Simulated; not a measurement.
# O6B2Co2, PBE: a self-consistent calculation at fixed positions

Program: an electronic-structure code (development build), plane waves with its own PAW datasets. The cell is a known structure type with other elements put in, at an estimated volume. It was generated, and needn't be a real material.

## Input

Lengths are in Å, energies in eV and positions fractional. Keys for the starting density, mixing and convergence are left out.

```yaml
crystal:
  lattice:
    - [2.22077022, 0.0, 0.0]
    - [1.11038461, -3.63197803, 0.0]
    - [0.0, 0.0, -5.50953029]
  atoms:
    - { symbol: O, position: [0.073, 0.854, 0.75] }
    - { symbol: O, position: [0.927, 0.146, 0.25] }
    - { symbol: B, position: [0.0, 0.0, 0.0] }
    - { symbol: B, position: [0.0, 0.0, 0.5] }
    - { symbol: O, position: [0.363, 0.274, 0.559] }
    - { symbol: O, position: [0.637, 0.726, 0.059] }
    - { symbol: O, position: [0.637, 0.726, 0.441] }
    - { symbol: O, position: [0.363, 0.274, 0.941] }
    - { symbol: Co, position: [0.253, 0.494, 0.25] }
    - { symbol: Co, position: [0.747, 0.506, 0.75] }
kpoints:
  mp_grid: { grid: [8, 5, 3], shift: [0.0, 0.0, 0.5] }
magnetization:
  spin_polarized: false
scf:
  occupations: { method: fermi_dirac }
hamiltonian:
  pseudopotentials: { kind: paw }
  xc: pbe
basis:
  ecutwfc: 420
```

## Result

- Free energy: -13940.5197 eV per cell, -1394.0520 eV per atom (its zero depends on the PAW datasets)
- Energy extrapolated to zero smearing: -13940.4316 eV per cell
- Valence electrons: 76
- k-points at the start of the run: 42
- Spin: not polarised

Electrons near each atom are the smooth valence density's integral over a sphere (radii in Å: O 0.95, B 1.15, Co 1.39). The spheres may overlap, only waves up to 11 Å⁻¹ are summed, and the values aren't ionic charges.

| Atom | Electrons |
|---|---|
| O 1 | 6.42 |
| O 2 | 6.42 |
| B 3 | 6.24 |
| B 4 | 6.24 |
| O 5 | 6.35 |
| O 6 | 6.35 |
| O 7 | 6.35 |
| O 8 | 6.35 |
| Co 9 | 21.94 |
| Co 10 | 21.94 |

Long-wave Fourier components of the smooth valence density, as its integral over the cell times exp(-iG·r), in electrons:

| h k l | d, Å | Re | Im |
|---|---|---|---|
| 0 1 0 | 3.632 | -21.1 | 0.00 |
| 0 1 1 | 3.032 | -1.65 | 0.00 |
| 0 1 -1 | 3.032 | 1.65 | 0.00 |
| 0 0 2 | 2.755 | -17.7 | 0.00 |
| 0 1 2 | 2.195 | 16.4 | 0.00 |
| 0 1 -2 | 2.195 | 16.4 | 0.00 |
| 1 0 0 | 2.124 | -1.86 | 0.00 |
| 1 1 0 | 2.124 | -1.86 | 0.00 |
| 1 0 1 | 1.982 | -13.1 | 0.00 |
| 1 0 -1 | 1.982 | 13.1 | 0.00 |
| 1 1 1 | 1.982 | 13.1 | 0.00 |
| 1 1 -1 | 1.982 | -13.1 | 0.00 |
| 0 2 0 | 1.816 | 6.65 | 0.00 |
| 0 2 1 | 1.725 | -4.60 | 0.00 |

This state isn't known to be the ground state.
